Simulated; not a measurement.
# YCl6LiCs2, PBE: a self-consistent calculation at fixed positions

Program: an electronic-structure code (development build), plane waves with its own PAW datasets. The cell matches entry 4344486 of the Crystallography Open Database, at 0.997 times its volume per atom.

## Input

Lengths are in Å, energies in eV and positions fractional. Keys for the starting density, mixing and convergence are left out.

```yaml
crystal:
  lattice:
    - [0.0, 5.23686, 5.23686]
    - [5.23686, 0.0, 5.23686]
    - [5.23686, 5.23686, 0.0]
  atoms:
    - { symbol: "Y", position: [0.0, 0.0, 0.0] }
    - { symbol: Cl, position: [0.74954, 0.25046, 0.25046] }
    - { symbol: Cl, position: [0.25046, 0.74954, 0.25046] }
    - { symbol: Cl, position: [0.25046, 0.74954, 0.74954] }
    - { symbol: Cl, position: [0.74954, 0.25046, 0.74954] }
    - { symbol: Cl, position: [0.25046, 0.25046, 0.74954] }
    - { symbol: Cl, position: [0.74954, 0.74954, 0.25046] }
    - { symbol: Li, position: [0.5, 0.5, 0.5] }
    - { symbol: Cs, position: [0.25, 0.25, 0.25] }
    - { symbol: Cs, position: [0.75, 0.75, 0.75] }
kpoints:
  mp_grid: { grid: [3, 3, 3], shift: [0.0, 0.0, 0.0] }
magnetization:
  spin_polarized: false
scf:
  occupations: { method: fermi_dirac }
  lower_state_search: "off"
hamiltonian:
  pseudopotentials: { kind: paw }
  xc: pbe
basis:
  ecutwfc: 420
```

## Result

- Free energy: -21893.3446 eV per cell, -2189.3345 eV per atom (its zero depends on the PAW datasets)
- Energy extrapolated to zero smearing: -21893.3446 eV per cell
- Valence electrons: 74
- k-points at the start of the run: 4
- Spin: not polarised

Electrons near each atom are the smooth valence density's integral over a sphere (radii in Å: Y 1.40, Cl 1.28, Li 1.40, Cs 1.40). The spheres may overlap, only waves up to 11 Å⁻¹ are summed, and the values aren't ionic charges.

| Atom | Electrons |
|---|---|
| Y 1 | 8.85 |
| Cl 2 | 6.25 |
| Cl 3 | 6.25 |
| Cl 4 | 6.25 |
| Cl 5 | 6.25 |
| Cl 6 | 6.25 |
| Cl 7 | 6.25 |
| Li 8 | 2.52 |
| Cs 9 | 6.68 |
| Cs 10 | 6.68 |

Long-wave Fourier components of the smooth valence density, as its integral over the cell times exp(-iG·r), in electrons:

| h k l | d, Å | Re | Im |
|---|---|---|---|
| 0 0 1 | 6.047 | 6.10 | 0.00 |
| 0 1 0 | 6.047 | 6.10 | 0.00 |
| 1 0 0 | 6.047 | 6.10 | 0.00 |
| 1 1 1 | 6.047 | 6.10 | 0.00 |
| 0 1 1 | 5.237 | 9.71 | 0.00 |
| 1 0 1 | 5.237 | 9.71 | 0.00 |
| 1 1 0 | 5.237 | 9.71 | 0.00 |
| 0 1 -1 | 3.703 | 7.74 | 0.00 |
| 1 0 -1 | 3.703 | 7.74 | 0.00 |
| 1 1 2 | 3.703 | 7.74 | 0.00 |
| 1 2 1 | 3.703 | 7.74 | 0.00 |
| 1 -1 0 | 3.703 | 7.74 | 0.00 |
| 2 1 1 | 3.703 | 7.74 | 0.00 |
| 0 1 2 | 3.158 | 3.68 | 0.00 |

This state isn't known to be the ground state.
